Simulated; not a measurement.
# B4Ir4Ca2, a composed functional: a self-consistent calculation at fixed positions

Program: an electronic-structure code (development build), plane waves with its own PAW datasets. The cell matches entry 7209442 of the Crystallography Open Database, at 1.026 times its volume per atom.

## Input

Lengths are in Å, energies in eV and positions fractional. Keys for the starting density, mixing and convergence are left out.

```yaml
crystal:
  lattice:
    - [0.0, 4.667792, 2.963446]
    - [0.0, -4.667792, 2.963446]
    - [5.409032, 0.0, -2.963446]
  atoms:
    - { symbol: B, position: [0.3202, 0.6798, 0.0] }
    - { symbol: B, position: [0.6798, 0.3202, 0.0] }
    - { symbol: B, position: [0.4298, 0.5702, 0.5] }
    - { symbol: B, position: [0.0702, 0.9298, 0.5] }
    - { symbol: Ir, position: [0.371, 0.371, 0.742] }
    - { symbol: Ir, position: [0.629, 0.629, 0.258] }
    - { symbol: Ir, position: [0.379, 0.879, 0.758] }
    - { symbol: Ir, position: [0.121, 0.621, 0.242] }
    - { symbol: Ca, position: [0.0, 0.0, 0.0] }
    - { symbol: Ca, position: [0.75, 0.25, 0.5] }
kpoints:
  mp_grid: { grid: [4, 4, 4], shift: [0.0, 0.0, 0.0] }
magnetization:
  spin_polarized: false
scf:
  occupations: { method: fermi_dirac, width: 0.1238 }
  lower_state_search: "off"
hamiltonian:
  pseudopotentials: { kind: paw }
  xc: { exchange: r2scan, correlation: pbesol }
basis:
  ecutwfc: 500
```

## Result

- Free energy: -52134.1358 eV per cell, -5213.4136 eV per atom (its zero depends on the PAW datasets)
- Energy extrapolated to zero smearing: -52134.1014 eV per cell
- Valence electrons: 100
- k-points at the start of the run: 18
- Spin: not polarised

Electrons near each atom are the smooth valence density's integral over a sphere (radii in Å: B 1.15, Ir 1.40, Ca 1.40). The spheres may overlap, only waves up to 11 Å⁻¹ are summed, and the values aren't ionic charges.

| Atom | Electrons |
|---|---|
| B 1 | 3.15 |
| B 2 | 3.15 |
| B 3 | 3.15 |
| B 4 | 3.15 |
| Ir 5 | 16.42 |
| Ir 6 | 16.42 |
| Ir 7 | 16.42 |
| Ir 8 | 16.42 |
| Ca 9 | 8.43 |
| Ca 10 | 8.43 |

Long-wave Fourier components of the smooth valence density, as its integral over the cell times exp(-iG·r), in electrons:

| h k l | d, Å | Re | Im |
|---|---|---|---|
| 0 1 0 | 4.541 | -12.8 | 12.8 |
| 0 1 -1 | 4.541 | -12.8 | -12.8 |
| 1 0 0 | 4.541 | -12.8 | -12.8 |
| 1 0 -1 | 4.541 | -12.8 | 12.8 |
| 1 -1 1 | 3.534 | 5.74 | 0.00 |
| 1 -1 -1 | 3.534 | 5.74 | 0.00 |
| 0 1 1 | 2.925 | 19.2 | 19.2 |
| 0 1 -2 | 2.925 | 19.2 | -19.2 |
| 1 0 1 | 2.925 | 19.2 | -19.2 |
| 1 0 -2 | 2.925 | 19.2 | 19.2 |
| 0 0 2 | 2.704 | -20.5 | 0.00 |
| 1 -2 0 | 2.670 | -4.98 | 4.98 |
| 1 -2 1 | 2.670 | -4.98 | -4.98 |
| 2 -1 0 | 2.670 | -4.98 | 4.98 |

This state isn't known to be the ground state.
